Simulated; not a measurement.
# Ba2CO3, a composed functional: a self-consistent calculation at fixed positions

Program: an electronic-structure code (development build), plane waves with its own PAW datasets. The cell is a known structure type with other elements put in, then strained and with its atoms displaced. It was generated, and needn't be a real material.

## Input

Lengths are in Å, energies in eV and positions fractional. Keys for the starting density, mixing and convergence are left out.

```yaml
crystal:
  lattice:
    - [-0.098384, -0.033196, 3.669653]
    - [0.028071, -3.888059, 0.035306]
    - [6.619205, 1.914754, -2.023476]
  atoms:
    - { symbol: Ba, position: [0.385286, 0.348828, 0.722342] }
    - { symbol: Ba, position: [0.608156, 0.64485, 0.289919] }
    - { symbol: C, position: [0.021094, 0.977434, 0.008626] }
    - { symbol: O, position: [0.991241, 0.515506, 0.006191] }
    - { symbol: O, position: [0.166228, 0.160783, 0.312769] }
    - { symbol: O, position: [0.874733, 0.847324, 0.701825] }
kpoints:
  mp_grid: { grid: [5, 5, 3], shift: [0.5, 0.5, 0.0] }
magnetization:
  spin_polarized: false
scf:
  occupations: { method: fermi_dirac, width: 0.0107 }
  lower_state_search: "off"
hamiltonian:
  pseudopotentials: { kind: paw }
  xc:
    exchange: { pbe: { weight: 1.0, kappa: 0.606, mu: 0.2052 } }
    correlation: pbesol
basis:
  ecutwfc: 420
```

## Result

- Free energy: -13831.0130 eV per cell, -2305.1688 eV per atom (its zero depends on the PAW datasets)
- Energy extrapolated to zero smearing: -13831.0120 eV per cell
- Valence electrons: 42
- k-points at the start of the run: 38
- Spin: not polarised

Electrons near each atom are the smooth valence density's integral over a sphere (radii in Å: Ba 1.40, C 1.06, O 0.95). The spheres may overlap, only waves up to 11 Å⁻¹ are summed, and the values aren't ionic charges.

| Atom | Electrons |
|---|---|
| Ba 1 | 7.50 |
| Ba 2 | 7.50 |
| C 3 | 3.12 |
| O 4 | 5.56 |
| O 5 | 5.57 |
| O 6 | 5.56 |

Long-wave Fourier components of the smooth valence density, as its integral over the cell times exp(-iG·r), in electrons:

| h k l | d, Å | Re | Im |
|---|---|---|---|
| 0 0 1 | 6.577 | 1.98 | -0.10 |
| 0 1 0 | 3.743 | -2.63 | 0.56 |
| 0 1 -1 | 3.713 | -2.78 | 0.51 |
| 1 0 -1 | 3.580 | 8.43 | -0.45 |
| 1 0 0 | 3.483 | 6.47 | -0.97 |
| 0 0 2 | 3.288 | -7.83 | 0.63 |
| 0 1 1 | 2.930 | -4.91 | 1.24 |
| 1 0 -2 | 2.888 | 3.83 | 1.43 |
| 0 1 -2 | 2.887 | -5.20 | 0.53 |
| 1 0 1 | 2.742 | 2.58 | 1.03 |
| 1 1 -1 | 2.692 | 11.5 | -0.40 |
| 1 -1 0 | 2.642 | 11.0 | -1.92 |
| 1 1 -2 | 2.517 | -6.79 | -0.01 |
| 1 -1 -1 | 2.494 | -7.37 | -0.96 |

This state isn't known to be the ground state.
